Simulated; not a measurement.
# Rb2Cl6Ge, PBE: a self-consistent calculation at fixed positions

Program: an electronic-structure code (development build), plane waves with its own PAW datasets. The cell is a known structure type with other elements put in, at an estimated volume. It was generated, and needn't be a real material.

## Input

Lengths are in Å, energies in eV and positions fractional. Keys for the starting density, mixing and convergence are left out.

```yaml
crystal:
  lattice:
    - [6.781305, 0.0, 0.0]
    - [-3.390652, 5.872785, 0.0]
    - [0.0, 0.0, 5.581177]
  atoms:
    - { symbol: Rb, position: [0.3333, 0.6667, 0.695] }
    - { symbol: Rb, position: [0.6667, 0.3333, 0.305] }
    - { symbol: Cl, position: [0.144, 0.856, 0.213] }
    - { symbol: Cl, position: [0.144, 0.288, 0.213] }
    - { symbol: Cl, position: [0.712, 0.856, 0.213] }
    - { symbol: Cl, position: [0.856, 0.144, 0.787] }
    - { symbol: Cl, position: [0.288, 0.144, 0.787] }
    - { symbol: Cl, position: [0.856, 0.712, 0.787] }
    - { symbol: Ge, position: [0.0, 0.0, 0.0] }
kpoints:
  mp_grid: { grid: [3, 3, 3], shift: [0.0, 0.0, 0.5] }
magnetization:
  spin_polarized: false
scf:
  occupations: { method: gaussian, width: 0.0988 }
  lower_state_search: "off"
hamiltonian:
  pseudopotentials: { kind: paw }
  xc: pbe
basis:
  ecutwfc: 420
```

## Result

- Free energy: -17315.0844 eV per cell, -1923.8983 eV per atom (its zero depends on the PAW datasets)
- Energy extrapolated to zero smearing: -17315.0844 eV per cell
- Valence electrons: 74
- k-points at the start of the run: 10
- Spin: not polarised

Electrons near each atom are the smooth valence density's integral over a sphere (radii in Å: Rb 1.40, Cl 1.28, Ge 1.40). The spheres may overlap, only waves up to 11 Å⁻¹ are summed, and the values aren't ionic charges.

| Atom | Electrons |
|---|---|
| Rb 1 | 7.46 |
| Rb 2 | 7.46 |
| Cl 3 | 6.43 |
| Cl 4 | 6.43 |
| Cl 5 | 6.43 |
| Cl 6 | 6.43 |
| Cl 7 | 6.43 |
| Cl 8 | 6.43 |
| Ge 9 | 14.86 |

Long-wave Fourier components of the smooth valence density, as the integral over the cell of the density times exp(-iG·r), in electrons:

| h k l | d, Å | Re | Im |
|---|---|---|---|
| 0 1 0 | 5.873 | 17.1 | 0.00 |
| 1 0 0 | 5.873 | 17.1 | 0.00 |
| 1 -1 0 | 5.873 | 17.1 | 0.00 |
| 0 0 1 | 5.581 | 15.6 | 0.00 |
| 0 1 1 | 4.046 | 11.4 | 0.00 |
| 0 1 -1 | 4.046 | 18.5 | 0.00 |
| 1 0 1 | 4.046 | 18.5 | 0.00 |
| 1 0 -1 | 4.046 | 11.4 | 0.00 |
| 1 -1 1 | 4.046 | 11.4 | 0.00 |
| 1 -1 -1 | 4.046 | 18.5 | 0.00 |
| 1 1 0 | 3.391 | 12.9 | 0.00 |
| 2 -1 0 | 3.391 | 12.9 | 0.00 |
| 1 -2 0 | 3.391 | 12.9 | 0.00 |
| 0 2 0 | 2.936 | -3.99 | 0.00 |

This state isn't known to be the ground state.
